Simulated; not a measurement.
# N4W4, a composed functional: a self-consistent calculation at fixed positions

Program: an electronic-structure code (development build), plane waves with its own PAW datasets. The cell is disordered. It was generated, and needn't be a real material.

## Input

Lengths are in Å, energies in eV and positions fractional. Keys for the starting density, mixing and convergence are left out.

```yaml
crystal:
  lattice:
    - [3.916013, -0.173239, 0.137817]
    - [0.164895, 5.228844, 0.405796]
    - [-0.159842, 0.472417, 3.852369]
  atoms:
    - { symbol: "N", position: [0.047331, 0.75135, 0.357828] }
    - { symbol: "N", position: [0.638438, 0.618737, 0.616088] }
    - { symbol: "N", position: [0.104988, 0.225989, 0.37115] }
    - { symbol: "N", position: [0.469082, 0.238621, 0.029352] }
    - { symbol: W, position: [0.609938, 0.24941, 0.526738] }
    - { symbol: W, position: [0.100017, 0.498666, 0.827957] }
    - { symbol: W, position: [0.10683, 0.005628, 0.867952] }
    - { symbol: W, position: [0.60415, 0.709272, 0.0928] }
kpoints:
  mp_grid: { grid: [5, 4, 5], shift: [0.0, 0.5, 0.5] }
magnetization:
  spin_polarized: false
scf:
  occupations: { method: fermi_dirac }
  lower_state_search: "off"
hamiltonian:
  pseudopotentials: { kind: paw }
  xc: { exchange: r2scan, correlation: pbesol }
basis:
  ecutwfc: 500
```

## Result

- Free energy: -43174.5224 eV per cell, -5396.8153 eV per atom (its zero depends on the PAW datasets)
- Energy extrapolated to zero smearing: -43174.4625 eV per cell
- Valence electrons: 76
- k-points at the start of the run: 50
- Spin: not polarised

Electrons near each atom are the smooth valence density's integral over a sphere (radii in Å: N 1.02, W 1.40). The spheres may overlap, only waves up to 11 Å⁻¹ are summed, and the values aren't ionic charges.

| Atom | Electrons |
|---|---|
| N 1 | 5.10 |
| N 2 | 5.35 |
| N 3 | 5.19 |
| N 4 | 5.32 |
| W 5 | 13.54 |
| W 6 | 13.40 |
| W 7 | 13.42 |
| W 8 | 13.44 |

Long-wave Fourier components of the smooth valence density, as the integral over the cell of the density times exp(-iG·r), in electrons:

| h k l | d, Å | Re | Im |
|---|---|---|---|
| 0 1 0 | 5.145 | -4.91 | -2.13 |
| 1 0 0 | 3.922 | 0.78 | -0.98 |
| 0 0 1 | 3.808 | 5.07 | 7.53 |
| 0 1 1 | 3.397 | 5.88 | 7.42 |
| 1 -1 0 | 3.131 | 6.55 | -6.10 |
| 1 1 0 | 3.107 | -0.15 | -1.51 |
| 0 1 -1 | 2.808 | -1.56 | 9.34 |
| 1 0 -1 | 2.746 | -2.61 | -11.5 |
| 1 0 1 | 2.719 | 5.51 | -0.22 |
| 1 -1 -1 | 2.586 | 4.95 | 7.86 |
| 0 2 0 | 2.572 | -7.83 | -7.57 |
| 1 1 1 | 2.550 | -6.45 | -3.76 |
| 0 2 1 | 2.357 | 8.06 | 14.6 |
| 1 1 -1 | 2.287 | -3.46 | -5.17 |

This state isn't known to be the ground state.
